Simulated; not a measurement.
# As2Se4, PBE: a self-consistent calculation at fixed positions

Program: an electronic-structure code (development build), plane waves with its own PAW datasets. The cell is a known structure type with other elements put in, then strained and with its atoms displaced. It was generated, and needn't be a real material.

## Input

Lengths are in Å, energies in eV and positions fractional. Keys for the starting density, mixing and convergence are left out.

```yaml
crystal:
  lattice:
    - [3.704197, -0.026907, -0.012174]
    - [-0.026907, 3.822942, -0.051466]
    - [-0.034648, -0.146473, 10.645379]
  atoms:
    - { symbol: As, position: [0.238997, 0.707167, 0.259744] }
    - { symbol: As, position: [0.692896, 0.321964, 0.749064] }
    - { symbol: Se, position: [0.117278, 0.26335, 0.364973] }
    - { symbol: Se, position: [0.294458, 0.206113, 0.889] }
    - { symbol: Se, position: [0.69404, 0.763855, 0.58021] }
    - { symbol: Se, position: [0.774056, 0.713192, 0.121022] }
kpoints:
  mp_grid: { grid: [5, 5, 2], shift: [0.5, 0.5, 0.5] }
magnetization:
  spin_polarized: false
scf:
  occupations: { method: fermi_dirac }
  lower_state_search: "off"
hamiltonian:
  pseudopotentials: { kind: paw }
  xc: pbe
basis:
  ecutwfc: 420
```

## Result

- Free energy: -31586.0445 eV per cell, -5264.3408 eV per atom (its zero depends on the PAW datasets)
- Energy extrapolated to zero smearing: -31585.9875 eV per cell
- Valence electrons: 94
- k-points at the start of the run: 25
- Spin: not polarised

Electrons near each atom are the smooth valence density's integral over a sphere (radii in Å: As 1.40, Se 1.40). The spheres may overlap, only waves up to 11 Å⁻¹ are summed, and the values aren't ionic charges.

| Atom | Electrons |
|---|---|
| As 1 | 14.55 |
| As 2 | 14.09 |
| Se 3 | 15.28 |
| Se 4 | 15.10 |
| Se 5 | 14.80 |
| Se 6 | 15.06 |

Long-wave Fourier components of the smooth valence density, as its integral over the cell times exp(-iG·r), in electrons:

| h k l | d, Å | Re | Im |
|---|---|---|---|
| 0 0 1 | 10.642 | -1.68 | -4.80 |
| 0 0 2 | 5.321 | -16.7 | 3.21 |
| 0 1 0 | 3.822 | -7.42 | 0.75 |
| 1 0 0 | 3.704 | 0.15 | 2.86 |
| 0 1 -1 | 3.628 | -20.7 | -7.02 |
| 0 1 1 | 3.566 | 21.5 | -0.20 |
| 0 0 3 | 3.547 | -2.39 | 6.43 |
| 1 0 -1 | 3.506 | 13.4 | 12.5 |
| 1 0 1 | 3.491 | -20.3 | -20.4 |
| 0 1 -2 | 3.145 | -32.4 | 1.96 |
| 0 1 2 | 3.065 | 48.0 | 8.74 |
| 1 0 -2 | 3.050 | -39.4 | -1.00 |
| 1 0 2 | 3.030 | 37.8 | 12.2 |
| 1 -1 0 | 2.679 | 17.4 | -1.67 |

This state isn't known to be the ground state.
